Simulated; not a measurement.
# Bi2IO4Lu, PBE: a self-consistent calculation at fixed positions

Program: an electronic-structure code (development build), plane waves with its own PAW datasets. The cell is strained, with displaced atoms. It was generated, and needn't be a real material.

## Input

Lengths are in Å, energies in eV and positions fractional. Keys for the starting density, mixing and convergence are left out.

```yaml
crystal:
  lattice:
    - [3.861056, -0.001019, 0.033218]
    - [-0.001019, 3.84122, -0.017439]
    - [0.081893, -0.042994, 9.361241]
  atoms:
    - { symbol: Bi, position: [0.479712, 0.496812, 0.755307] }
    - { symbol: Bi, position: [0.489992, 0.531894, 0.261528] }
    - { symbol: I, position: [0.979123, 0.006805, 0.505271] }
    - { symbol: O, position: [0.505593, 0.005992, 0.853323] }
    - { symbol: O, position: [0.034848, 0.487653, 0.850541] }
    - { symbol: O, position: [0.51704, 0.046243, 0.138318] }
    - { symbol: O, position: [0.019117, 0.50254, 0.144758] }
    - { symbol: Lu, position: [0.003564, 0.024018, 0.982105] }
kpoints:
  mp_grid: { grid: [5, 5, 2], shift: [0.0, 0.5, 0.5] }
magnetization:
  spin_polarized: false
scf:
  occupations: { method: fermi_dirac }
  lower_state_search: "off"
hamiltonian:
  pseudopotentials: { kind: paw }
  xc: pbe
basis:
  ecutwfc: 420
```

## Result

- Free energy: -49311.7872 eV per cell, -6163.9734 eV per atom (its zero depends on the PAW datasets)
- Energy extrapolated to zero smearing: -49311.7872 eV per cell
- Valence electrons: 96
- k-points at the start of the run: 25
- Spin: not polarised

Electrons near each atom are the smooth valence density's integral over a sphere (radii in Å: Bi 1.40, I 1.40, O 0.95, Lu 1.40). The spheres may overlap, only waves up to 11 Å⁻¹ are summed, and the values aren't ionic charges.

| Atom | Electrons |
|---|---|
| Bi 1 | 13.12 |
| Bi 2 | 12.78 |
| I 3 | 15.14 |
| O 4 | 5.81 |
| O 5 | 5.86 |
| O 6 | 5.68 |
| O 7 | 5.69 |
| Lu 8 | 22.99 |

Long-wave Fourier components of the smooth valence density, as its integral over the cell times exp(-iG·r), in electrons:

| h k l | d, Å | Re | Im |
|---|---|---|---|
| 0 0 1 | 9.360 | 21.4 | 3.45 |
| 0 0 2 | 4.680 | 6.56 | 5.72 |
| 1 0 0 | 3.861 | 12.0 | -1.65 |
| 0 1 0 | 3.841 | 12.0 | -3.67 |
| 1 0 1 | 3.591 | 8.62 | -0.17 |
| 0 1 -1 | 3.565 | 5.70 | -6.19 |
| 1 0 -1 | 3.547 | 6.17 | -4.85 |
| 0 1 1 | 3.542 | 9.26 | -1.19 |
| 0 0 3 | 3.120 | -9.74 | 5.63 |
| 1 0 2 | 3.004 | 43.0 | 4.11 |
| 0 1 -2 | 2.982 | 42.9 | -5.65 |
| 0 1 2 | 2.956 | 41.8 | -2.31 |
| 1 0 -2 | 2.953 | 40.3 | 1.14 |
| 1 -1 0 | 2.724 | 22.3 | 7.16 |

This state isn't known to be the ground state.
